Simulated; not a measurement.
# W2Au2O7, PBE: a self-consistent calculation at fixed positions

Program: an electronic-structure code (development build), plane waves with its own PAW datasets. The cell is a crystal's, with a point defect. It was generated, and needn't be a real material.

## Input

Lengths are in Å, energies in eV and positions fractional. Keys for the starting density, mixing and convergence are left out.

```yaml
crystal:
  lattice:
    - [4.942348, -0.031777, 0.024214]
    - [-0.038242, 5.891831, -0.088502]
    - [0.018093, -0.07682, 5.136005]
  atoms:
    - { symbol: W, position: [0.011802, 0.182717, 0.252937] }
    - { symbol: W, position: [0.005184, 0.8138, 0.752888] }
    - { symbol: Au, position: [0.502672, 0.329726, 0.750764] }
    - { symbol: Au, position: [0.486761, 0.676488, 0.256907] }
    - { symbol: O, position: [0.212833, 0.105699, 0.577272] }
    - { symbol: O, position: [0.780154, 0.095155, 0.911204] }
    - { symbol: O, position: [0.203859, 0.90319, 0.079901] }
    - { symbol: O, position: [0.255613, 0.394021, 0.095258] }
    - { symbol: O, position: [0.749651, 0.385397, 0.408251] }
    - { symbol: O, position: [0.742958, 0.615532, 0.903143] }
    - { symbol: O, position: [0.260082, 0.604028, 0.586061] }
kpoints:
  mp_grid: { grid: [4, 3, 4], shift: [0.5, 0.0, 0.5] }
magnetization:
  spin_polarized: false
scf:
  occupations: { method: fermi_dirac }
  lower_state_search: "off"
hamiltonian:
  pseudopotentials: { kind: paw }
  xc: pbe
basis:
  ecutwfc: 420
```

## Result

- Free energy: -51032.2768 eV per cell, -4639.2979 eV per atom (its zero depends on the PAW datasets)
- Energy extrapolated to zero smearing: -51032.2131 eV per cell
- Valence electrons: 108
- k-points at the start of the run: 24
- Spin: not polarised

Electrons near each atom are the smooth valence density's integral over a sphere (radii in Å: W 1.40, Au 1.40, O 0.95). The spheres may overlap, only waves up to 11 Å⁻¹ are summed, and the values aren't ionic charges.

| Atom | Electrons |
|---|---|
| W 1 | 12.65 |
| W 2 | 12.58 |
| Au 3 | 17.92 |
| Au 4 | 17.86 |
| O 5 | 5.66 |
| O 6 | 5.63 |
| O 7 | 5.68 |
| O 8 | 5.66 |
| O 9 | 5.64 |
| O 10 | 5.66 |
| O 11 | 5.66 |

Long-wave Fourier components of the smooth valence density, as its integral over the cell times exp(-iG·r), in electrons:

| h k l | d, Å | Re | Im |
|---|---|---|---|
| 0 1 0 | 5.889 | -9.74 | -3.01 |
| 0 0 1 | 5.134 | 3.72 | 2.68 |
| 1 0 0 | 4.942 | -7.14 | -7.21 |
| 0 1 -1 | 3.929 | -1.38 | 1.38 |
| 0 1 1 | 3.814 | 9.64 | 4.38 |
| 1 -1 0 | 3.810 | 19.8 | -2.46 |
| 1 1 0 | 3.762 | 26.3 | -4.11 |
| 1 0 1 | 3.575 | -3.07 | 4.51 |
| 1 0 -1 | 3.546 | 6.08 | 4.06 |
| 1 -1 1 | 3.098 | 35.7 | 3.40 |
| 1 1 -1 | 3.054 | 32.1 | 5.48 |
| 1 -1 -1 | 3.023 | -27.8 | -0.85 |
| 1 1 1 | 3.016 | -36.4 | 3.99 |
| 0 2 0 | 2.945 | -15.2 | -3.84 |

This state isn't known to be the ground state.
